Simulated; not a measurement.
# HfS2Rb, RPBE: a self-consistent calculation at fixed positions

Program: an electronic-structure code (development build), plane waves with its own PAW datasets. The cell is a known structure type with other elements put in, then strained and with its atoms displaced. It was generated, and needn't be a real material.

## Input

Lengths are in Å, energies in eV and positions fractional. Keys for the starting density, mixing and convergence are left out.

```yaml
crystal:
  lattice:
    - [2.119676, 3.451802, -0.036525]
    - [-2.000309, 3.382885, 0.017601]
    - [-0.136817, -2.297815, 7.619276]
  atoms:
    - { symbol: Hf, position: [0.509144, 0.528591, 0.50023] }
    - { symbol: S, position: [0.22522, 0.279994, 0.695462] }
    - { symbol: S, position: [0.735642, 0.826663, 0.300414] }
    - { symbol: Rb, position: [0.017869, 0.025529, 0.027512] }
kpoints:
  mp_grid: { grid: [5, 5, 3], shift: [0.5, 0.0, 0.0] }
magnetization:
  spin_polarized: false
scf:
  occupations: { method: fermi_dirac, width: 0.1159 }
  lower_state_search: "off"
hamiltonian:
  pseudopotentials: { kind: paw }
  xc: rpbe
basis:
  ecutwfc: 420
```

## Result

- Free energy: -20823.9615 eV per cell, -5205.9904 eV per atom (its zero depends on the PAW datasets)
- Energy extrapolated to zero smearing: -20823.9164 eV per cell
- Valence electrons: 47
- k-points at the start of the run: 38
- Spin: not polarised

Electrons near each atom are the smooth valence density's integral over a sphere (radii in Å: Hf 1.40, S 1.32, Rb 1.40). The spheres may overlap, only waves up to 11 Å⁻¹ are summed, and the values aren't ionic charges.

| Atom | Electrons |
|---|---|
| Hf 1 | 23.65 |
| S 2 | 5.33 |
| S 3 | 5.37 |
| Rb 4 | 7.51 |

Long-wave Fourier components of the smooth valence density, as its integral over the cell times exp(-iG·r), in electrons:

| h k l | d, Å | Re | Im |
|---|---|---|---|
| 0 0 1 | 7.611 | -19.9 | -1.34 |
| 0 0 2 | 3.805 | 18.8 | -2.02 |
| 1 0 0 | 3.524 | -13.8 | 0.57 |
| 0 1 0 | 3.445 | -12.7 | 2.25 |
| 1 0 -1 | 3.441 | 17.3 | -1.47 |
| 1 1 -1 | 3.381 | -12.3 | 3.63 |
| 0 1 -1 | 3.306 | 17.0 | -1.09 |
| 1 1 0 | 3.268 | 16.3 | -4.26 |
| 1 0 1 | 3.000 | 26.2 | -1.51 |
| 0 1 1 | 2.994 | 25.4 | -5.95 |
| 1 1 -2 | 2.937 | 25.0 | -4.75 |
| 1 0 -2 | 2.852 | -10.1 | 2.10 |
| 0 1 -2 | 2.740 | -10.4 | 2.73 |
| 1 1 1 | 2.729 | -10.4 | 1.86 |

This state isn't known to be the ground state.
